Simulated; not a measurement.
# AgO6Zr3, a composed functional: a self-consistent calculation at fixed positions

Program: an electronic-structure code (development build), plane waves with its own PAW datasets. The cell is a known structure type with other elements put in, then strained and with its atoms displaced. It was generated, and needn't be a real material.

## Input

Lengths are in Å, energies in eV and positions fractional. Keys for the starting density, mixing and convergence are left out.

```yaml
crystal:
  lattice:
    - [3.392385, 0.021044, -0.02603]
    - [-0.041734, 5.258705, 0.098073]
    - [-1.495274, -0.018408, 6.187071]
  atoms:
    - { symbol: Ag, position: [0.908598, 0.970153, 0.975312] }
    - { symbol: O, position: [0.184794, 0.791427, 0.821811] }
    - { symbol: O, position: [0.93841, 0.192776, 0.204342] }
    - { symbol: O, position: [0.165089, 0.310646, 0.920216] }
    - { symbol: O, position: [0.802882, 0.703551, 0.09622] }
    - { symbol: Zr, position: [0.026659, 0.052511, 0.496279] }
    - { symbol: Zr, position: [0.325515, 0.494068, 0.22653] }
    - { symbol: Zr, position: [0.60194, 0.544026, 0.747954] }
    - { symbol: O, position: [0.477829, 0.718078, 0.489127] }
    - { symbol: O, position: [0.552066, 0.262263, 0.545955] }
kpoints:
  mp_grid: { grid: [4, 2, 2], shift: [0, 0, 0] }
magnetization:
  spin_polarized: false
scf:
  occupations: { method: gaussian, width: 0.2852 }
hamiltonian:
  pseudopotentials: { kind: paw }
  xc:
    exchange: pbe
    correlation: pbe
    exx: { coeff: 0.19, omega: 0.156 }
basis:
  ecutwfc: 420
```

## Result

The hybrid ran on the mesh above. Its free energy and density were then corrected to a 6×4×3 mesh, by adding the change that a PBE run showed between the two meshes.

- Free energy: -23555.3656 eV per cell, -2355.5366 eV per atom (its zero depends on the PAW datasets)
- Valence electrons: 91
- k-points at the start of the run: 12
- Spin: not polarised

Electrons near each atom are the smooth valence density's integral over a sphere (radii in Å: Ag 1.40, O 0.95, Zr 1.40). The spheres may overlap, only waves up to 11 Å⁻¹ are summed, and the values aren't ionic charges.

| Atom | Electrons |
|---|---|
| Ag 1 | 20.06 |
| O 2 | 5.93 |
| O 3 | 5.94 |
| O 4 | 5.78 |
| O 5 | 6.06 |
| Zr 6 | 10.45 |
| Zr 7 | 10.44 |
| Zr 8 | 10.84 |
| O 9 | 5.95 |
| O 10 | 5.95 |

Long-wave Fourier components of the smooth valence density, as its integral over the cell times exp(-iG·r), in electrons:

| h k l | d, Å | Re | Im |
|---|---|---|---|
| 0 0 1 | 6.175 | 11.0 | 2.96 |
| 0 1 0 | 5.259 | 4.91 | 2.44 |
| 0 1 1 | 4.038 | 0.62 | 7.39 |
| 0 1 -1 | 3.970 | 10.9 | 4.03 |
| 1 0 0 | 3.291 | 10.6 | 2.93 |
| 1 0 -1 | 3.250 | 19.5 | 9.14 |
| 0 0 2 | 3.087 | 12.3 | 1.19 |
| 1 1 0 | 2.793 | 20.6 | 3.05 |
| 1 -1 0 | 2.787 | 25.7 | 10.9 |
| 1 -1 -1 | 2.773 | -0.46 | 4.91 |
| 1 1 -1 | 2.756 | -6.61 | 6.57 |
| 0 1 2 | 2.683 | 19.7 | 5.01 |
| 1 0 1 | 2.650 | 16.7 | 1.18 |
| 0 1 -2 | 2.643 | 22.6 | -5.37 |

This state isn't known to be the ground state.
